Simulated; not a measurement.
# Mg8Yb4, r2SCAN: a self-consistent calculation at fixed positions

Program: an electronic-structure code (development build), plane waves with its own PAW datasets. The cell is strained, with displaced atoms. It was generated, and needn't be a real material.

## Input

Lengths are in Å, energies in eV and positions fractional. Keys for the starting density, mixing and convergence are left out.

```yaml
crystal:
  lattice:
    - [6.195408, -0.000827, -0.004546]
    - [-3.09842, 5.366859, 0.008058]
    - [-0.007365, 0.010824, 10.03192]
  atoms:
    - { symbol: Mg, position: [0.808407, 0.653889, 0.244915] }
    - { symbol: Mg, position: [0.183395, 0.850002, 0.76367] }
    - { symbol: Mg, position: [0.359577, 0.192935, 0.269111] }
    - { symbol: Mg, position: [0.18687, 0.342462, 0.743162] }
    - { symbol: Mg, position: [0.80257, 0.133411, 0.262759] }
    - { symbol: Mg, position: [0.660055, 0.819369, 0.757165] }
    - { symbol: Yb, position: [0.3474, 0.679758, 0.05862] }
    - { symbol: Yb, position: [0.665351, 0.344506, 0.553874] }
    - { symbol: Yb, position: [0.342684, 0.645849, 0.433305] }
    - { symbol: Yb, position: [0.679756, 0.341169, 0.918735] }
    - { symbol: Mg, position: [0.009316, 0.011441, 0.987023] }
    - { symbol: Mg, position: [0.050473, 0.034687, 0.502588] }
kpoints:
  mp_grid: { grid: [4, 4, 2], shift: [0.0, 0.0, 0.5] }
magnetization:
  spin_polarized: false
scf:
  occupations: { method: fermi_dirac }
  lower_state_search: standard
hamiltonian:
  pseudopotentials: { kind: paw }
  xc: r2scan
basis:
  ecutwfc: 500
```

## Result

- Free energy: -70635.5984 eV per cell, -5886.2999 eV per atom (its zero depends on the PAW datasets)
- Energy extrapolated to zero smearing: -70635.3153 eV per cell
- Valence electrons: 176
- k-points at the start of the run: 16
- Spin: not polarised

Electrons near each atom are the smooth valence density's integral over a sphere (radii in Å: Mg 1.40, Yb 1.40). The spheres may overlap, only waves up to 11 Å⁻¹ are summed, and the values aren't ionic charges.

| Atom | Electrons |
|---|---|
| Mg 1 | 8.87 |
| Mg 2 | 8.90 |
| Mg 3 | 8.91 |
| Mg 4 | 8.91 |
| Mg 5 | 8.87 |
| Mg 6 | 8.88 |
| Yb 7 | 21.93 |
| Yb 8 | 21.94 |
| Yb 9 | 21.95 |
| Yb 10 | 21.94 |
| Mg 11 | 8.87 |
| Mg 12 | 8.90 |

Long-wave Fourier components of the smooth valence density, as its integral over the cell times exp(-iG·r), in electrons:

| h k l | d, Å | Re | Im |
|---|---|---|---|
| 0 0 1 | 10.032 | -1.99 | 2.23 |
| 0 1 0 | 5.366 | -19.3 | -1.75 |
| 1 -1 0 | 5.366 | -9.30 | 0.44 |
| 1 0 0 | 5.365 | -23.2 | 0.10 |
| 0 0 2 | 5.016 | 21.5 | 11.6 |
| 1 -1 -1 | 4.736 | -19.4 | 2.37 |
| 0 1 1 | 4.736 | 16.6 | 7.46 |
| 1 0 -1 | 4.731 | 11.9 | -1.60 |
| 1 0 1 | 4.731 | -7.22 | 5.69 |
| 0 1 -1 | 4.728 | -8.04 | 7.60 |
| 1 -1 1 | 4.727 | 9.92 | 0.80 |
| 1 -1 -2 | 3.669 | -17.4 | 2.89 |
| 0 1 2 | 3.668 | -13.2 | -1.34 |
| 1 0 -2 | 3.664 | -10.9 | -3.01 |

This state isn't known to be the ground state.
